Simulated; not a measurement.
# NaZn4As3, a composed functional: a self-consistent calculation at fixed positions

Program: an electronic-structure code (development build), plane waves with its own PAW datasets. The cell is a known structure type with other elements put in, at an estimated volume, with no exact symmetry. It was generated, and needn't be a real material.

## Input

Lengths are in Å, energies in eV and positions fractional. Keys for the starting density, mixing and convergence are left out.

```yaml
crystal:
  lattice:
    - [2.04659791, 3.71037309, -0.04934178]
    - [-2.09427237, 3.73789769, -0.08094906]
    - [0.09892682, -2.68037441, 11.68391628]
  atoms:
    - { symbol: Na, position: [0.502125, 0.503236, 0.499294] }
    - { symbol: Zn, position: [0.095904, 0.097005, 0.278908] }
    - { symbol: Zn, position: [0.918979, 0.900119, 0.724241] }
    - { symbol: Zn, position: [0.296926, 0.302975, 0.899797] }
    - { symbol: Zn, position: [0.704731, 0.687094, 0.097503] }
    - { symbol: As, position: [0.224657, 0.213685, 0.676936] }
    - { symbol: As, position: [0.771602, 0.783511, 0.321343] }
    - { symbol: As, position: [0.997814, 0.984807, 0.003778] }
kpoints:
  mp_grid: { grid: [3, 3, 1], shift: [0, 0, 0] }
magnetization:
  spin_polarized: false
scf:
  occupations: { method: fermi_dirac }
hamiltonian:
  pseudopotentials: { kind: paw }
  xc: { preset: r2scan0, exx: 0.083 }
basis:
  ecutwfc: 500
```

## Result

The hybrid ran on the mesh above. Its free energy and density were then corrected to a 5×5×2 mesh, by adding the change that an r2SCAN run showed between the two meshes.

- Free energy: -29384.7369 eV per cell, -3673.0921 eV per atom (its zero depends on the PAW datasets)
- Valence electrons: 102
- k-points at the start of the run: 5
- Spin: not polarised

Electrons near each atom are the smooth valence density's integral over a sphere (radii in Å: Na 1.40, Zn 1.40, As 1.40). The spheres may overlap, only waves up to 11 Å⁻¹ are summed, and the values aren't ionic charges.

| Atom | Electrons |
|---|---|
| Na 1 | 8.17 |
| Zn 2 | 11.23 |
| Zn 3 | 11.21 |
| Zn 4 | 11.03 |
| Zn 5 | 11.06 |
| As 6 | 14.18 |
| As 7 | 14.20 |
| As 8 | 14.11 |

Long-wave Fourier components of the smooth valence density, as its integral over the cell times exp(-iG·r), in electrons:

| h k l | d, Å | Re | Im |
|---|---|---|---|
| 0 0 1 | 11.634 | 8.00 | -0.26 |
| 0 0 2 | 5.817 | -8.45 | -0.22 |
| 0 0 3 | 3.878 | 31.2 | -0.98 |
| 1 1 -1 | 3.715 | 16.4 | 1.30 |
| 1 1 0 | 3.615 | -10.3 | -0.08 |
| 0 1 0 | 3.607 | 17.5 | 1.22 |
| 0 1 -1 | 3.583 | -11.0 | 0.89 |
| 1 0 0 | 3.579 | 17.7 | -0.39 |
| 1 0 -1 | 3.528 | -10.6 | 0.10 |
| 1 1 -2 | 3.467 | 30.4 | 1.88 |
| 0 1 1 | 3.323 | 26.4 | 1.09 |
| 1 0 1 | 3.322 | 29.4 | 0.82 |
| 0 1 -2 | 3.266 | -17.2 | 0.97 |
| 1 1 1 | 3.239 | -15.3 | 1.74 |

This state isn't known to be the ground state.
